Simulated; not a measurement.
# LiP, PBE: a self-consistent calculation at fixed positions

Program: an electronic-structure code (development build), plane waves with its own PAW datasets. The system is an isolated atom, molecule or cluster in a periodic box.

## Input

Lengths are in Å, energies in eV and positions fractional. Keys for the starting density, mixing and convergence are left out.

```yaml
crystal:
  lattice:
    - [9.199969, 0.0, 0.0]
    - [0.0, 7.583448, 0.0]
    - [0.0, 0.0, 12.197144]
  atoms:
    - { symbol: Li, position: [0.677423, 0.947799, 0.588915] }
    - { symbol: P, position: [0.678609, 0.017782, 0.369086] }
kpoints:
  mp_grid: { grid: [1, 1, 1], shift: [0.0, 0.0, 0.0] }
magnetization:
  spin_polarized: false
scf:
  occupations: { method: fermi_dirac }
  lower_state_search: "off"
hamiltonian:
  pseudopotentials: { kind: paw }
  xc: pbe
basis:
  ecutwfc: 420
```

## Result

- Free energy: -956.1941 eV per cell, -478.0971 eV per atom (its zero depends on the PAW datasets)
- Energy extrapolated to zero smearing: -956.0460 eV per cell
- Valence electrons: 8
- k-points at the start of the run: 1
- Spin: not polarised

Electrons near each atom are the smooth valence density's integral over a sphere (radii in Å: Li 1.40, P 1.39). The spheres may overlap, only waves up to 11 Å⁻¹ are summed, and the values aren't ionic charges.

| Atom | Electrons |
|---|---|
| Li 1 | 2.25 |
| P 2 | 3.86 |

Long-wave Fourier components of the smooth valence density, as its integral over the cell times exp(-iG·r), in electrons:

| h k l | d, Å | Re | Im |
|---|---|---|---|
| 0 0 1 | 12.197 | -5.63 | -2.48 |
| 1 0 0 | 9.200 | -3.13 | 6.46 |
| 0 1 0 | 7.583 | 6.71 | 0.21 |
| 1 0 1 | 7.345 | 4.10 | -3.67 |
| 1 0 -1 | 7.345 | 0.33 | -5.46 |
| 0 1 1 | 6.440 | -5.42 | -2.26 |
| 0 1 -1 | 6.440 | -4.07 | 1.67 |
| 0 0 2 | 6.099 | 1.01 | 2.04 |
| 1 1 0 | 5.852 | -2.86 | 5.36 |
| 1 -1 0 | 5.852 | -2.43 | 5.58 |
| 1 1 1 | 5.276 | 3.93 | -3.61 |
| 1 1 -1 | 5.276 | 0.40 | -3.89 |
| 1 -1 1 | 5.276 | 2.82 | -2.75 |
| 1 -1 -1 | 5.276 | 0.39 | -5.30 |

This state isn't known to be the ground state.
